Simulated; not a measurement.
# RuBaTb2O5, PBE +U: a self-consistent calculation at fixed positions

Program: an electronic-structure code (development build), plane waves with its own PAW datasets. The cell is a known structure type with other elements put in, then strained and with its atoms displaced. It was generated, and needn't be a real material.

## Input

Lengths are in Å, energies in eV and positions fractional. Keys for the starting density, mixing and convergence are left out.

```yaml
crystal:
  lattice:
    - [0.062115, 5.953805, 0.005435]
    - [3.807094, 0.040514, 0.004685]
    - [1.927541, 2.991815, -5.787461]
  atoms:
    - { symbol: Ru, position: [0.4856, 0.487415, 0.982695] }
    - { symbol: Ba, position: [0.039833, 0.030344, 0.996959] }
    - { symbol: Tb, position: [0.708764, 0.224697, 0.581466] }
    - { symbol: Tb, position: [0.305732, 0.880277, 0.370768] }
    - { symbol: O, position: [0.060889, 0.339556, 0.327485] }
    - { symbol: O, position: [0.563011, 0.358059, 0.363305] }
    - { symbol: O, position: [0.893933, 0.705029, 0.658592] }
    - { symbol: O, position: [0.437003, 0.652576, 0.657885] }
    - { symbol: O, position: [0.498813, 0.998465, 0.001345] }
kpoints:
  mp_grid: { grid: [4, 5, 3], shift: [0.0, 0.5, 0.5] }
magnetization:
  spin_polarized: true
scf:
  occupations: { method: fermi_dirac, width: 0.0314 }
hamiltonian:
  pseudopotentials: { kind: paw }
  xc: pbe
  hubbard:
    projectors: all-electron-ortho-atomic
    sites:
      - { species: Ru, l: d, u_eff: 1.96 }
      - { species: Tb, l: f, u_eff: 4.79 }
basis:
  ecutwfc: 420
```

## Result

- Free energy: -34557.4240 eV per cell, -3839.7138 eV per atom (its zero depends on the PAW datasets)
- Energy extrapolated to zero smearing: -34557.4209 eV per cell
- Valence electrons: 94
- k-points at the start of the run: 31
- Spin: collinear
- Total spin moment of the cell: about 1.6 μB

Electrons near each atom are the smooth valence density's integral over a sphere (radii in Å: Ru 1.40, Ba 1.40, Tb 1.40, O 0.95). The spheres may overlap, only waves up to 11 Å⁻¹ are summed, and the values aren't ionic charges. The spin moments are the program's own, from other spheres that don't overlap.

| Atom | Electrons | Spin moment, μB |
|---|---|---|
| Ru 1 | 15.55 | 0.86 |
| Ba 2 | 7.37 | 0.00 |
| Tb 3 | 17.37 | -5.77 |
| Tb 4 | 16.94 | 5.84 |
| O 5 | 5.73 | 0.02 |
| O 6 | 5.71 | 0.01 |
| O 7 | 5.64 | 0.04 |
| O 8 | 5.64 | 0.04 |
| O 9 | 5.90 | 0.13 |

Long-wave Fourier components of the smooth valence density, as its integral over the cell times exp(-iG·r), in electrons:

| h k l | d, Å | Re | Im |
|---|---|---|---|
| 0 0 1 | 5.793 | -11.3 | -1.95 |
| 1 0 0 | 5.299 | -22.5 | -1.09 |
| 1 0 1 | 5.291 | -22.9 | -7.80 |
| 0 1 0 | 3.619 | -0.22 | -4.97 |
| 0 1 1 | 3.614 | -5.68 | -2.81 |
| 1 0 -1 | 3.242 | 10.8 | -4.83 |
| 1 1 1 | 3.238 | -16.9 | 6.66 |
| 1 0 2 | 3.237 | 8.56 | 1.53 |
| 1 -1 0 | 3.177 | -10.3 | -6.42 |
| 2 0 1 | 2.976 | 21.9 | 0.23 |
| 0 0 2 | 2.896 | 15.1 | 3.51 |
| 1 1 0 | 2.830 | 22.3 | -5.67 |
| 1 1 2 | 2.823 | 27.5 | 2.59 |
| 1 -1 1 | 2.787 | 19.4 | 9.53 |

This state isn't known to be the ground state. An open f shell has many self-consistent states, and a run often ends in a higher one.
